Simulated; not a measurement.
# Rh2Ho2, PBE: a self-consistent calculation at fixed positions

Program: an electronic-structure code (development build), plane waves with its own PAW datasets. The cell matches entry 1523385 of the Crystallography Open Database, at 0.971 times its volume per atom.

## Input

Lengths are in Å, energies in eV and positions fractional. Keys for the starting density, mixing and convergence are left out.

```yaml
crystal:
  lattice:
    - [3.34401461, 0.0, 0.0]
    - [0.0, 6.68802921, 0.0]
    - [0.0, 0.0, 3.34401461]
  atoms:
    - { symbol: Rh, position: [0.5, 0.25, 0.5], spin: 1.0 }
    - { symbol: Rh, position: [0.5, 0.75, 0.5], spin: 1.0 }
    - { symbol: Ho, position: [0.0, 0.0, 0.0], spin: 4.0 }
    - { symbol: Ho, position: [0.0, 0.5, 0.0], spin: 4.0 }
kpoints:
  mp_grid: { grid: [5, 3, 5], shift: [0.5, 0.5, 0.5] }
magnetization:
  spin_polarized: true
scf:
  occupations: { method: fermi_dirac, width: 0.0957 }
hamiltonian:
  pseudopotentials: { kind: paw }
  xc: pbe
basis:
  ecutwfc: 420
```

## Result

- Free energy: -35447.0627 eV per cell, -8861.7657 eV per atom (its zero depends on the PAW datasets)
- Energy extrapolated to zero smearing: -35446.9654 eV per cell
- Valence electrons: 76
- k-points at the start of the run: 38 (the crystal's symmetry wasn't imposed)
- Spin: collinear
- Total spin moment of the cell: about 7.5 μB

Electrons near each atom are the smooth valence density's integral over a sphere (radii in Å: Rh 1.40, Ho 1.40). The spheres may overlap, only waves up to 11 Å⁻¹ are summed, and the values aren't ionic charges. The spin moments are the program's own, from other spheres that don't overlap.

| Atom | Electrons | Spin moment, μB |
|---|---|---|
| Rh 1 | 16.31 | 0.02 |
| Rh 2 | 16.31 | 0.02 |
| Ho 3 | 19.09 | 3.72 |
| Ho 4 | 19.09 | 3.72 |

Long-wave Fourier components of the smooth valence density, as its integral over the cell times exp(-iG·r), in electrons:

| h k l | d, Å | Re | Im |
|---|---|---|---|
| 0 0 1 | 3.344 | 5.56 | 0.00 |
| 1 0 0 | 3.344 | 5.56 | 0.00 |
| 0 2 0 | 3.344 | 5.59 | 0.00 |
| 1 0 1 | 2.365 | 39.1 | 0.00 |
| 1 0 -1 | 2.365 | 39.1 | 0.00 |
| 0 2 1 | 2.365 | 39.0 | 0.00 |
| 0 2 -1 | 2.365 | 39.0 | 0.00 |
| 1 2 0 | 2.365 | 39.0 | 0.00 |
| 1 -2 0 | 2.365 | 39.0 | 0.00 |
| 1 2 1 | 1.931 | 5.35 | 0.00 |
| 1 2 -1 | 1.931 | 5.35 | 0.00 |
| 1 -2 1 | 1.931 | 5.35 | 0.00 |
| 1 -2 -1 | 1.931 | 5.36 | 0.00 |
| 0 0 2 | 1.672 | 24.0 | 0.00 |

This state isn't known to be the ground state. An open f shell has many self-consistent states, and a run often ends in a higher one.
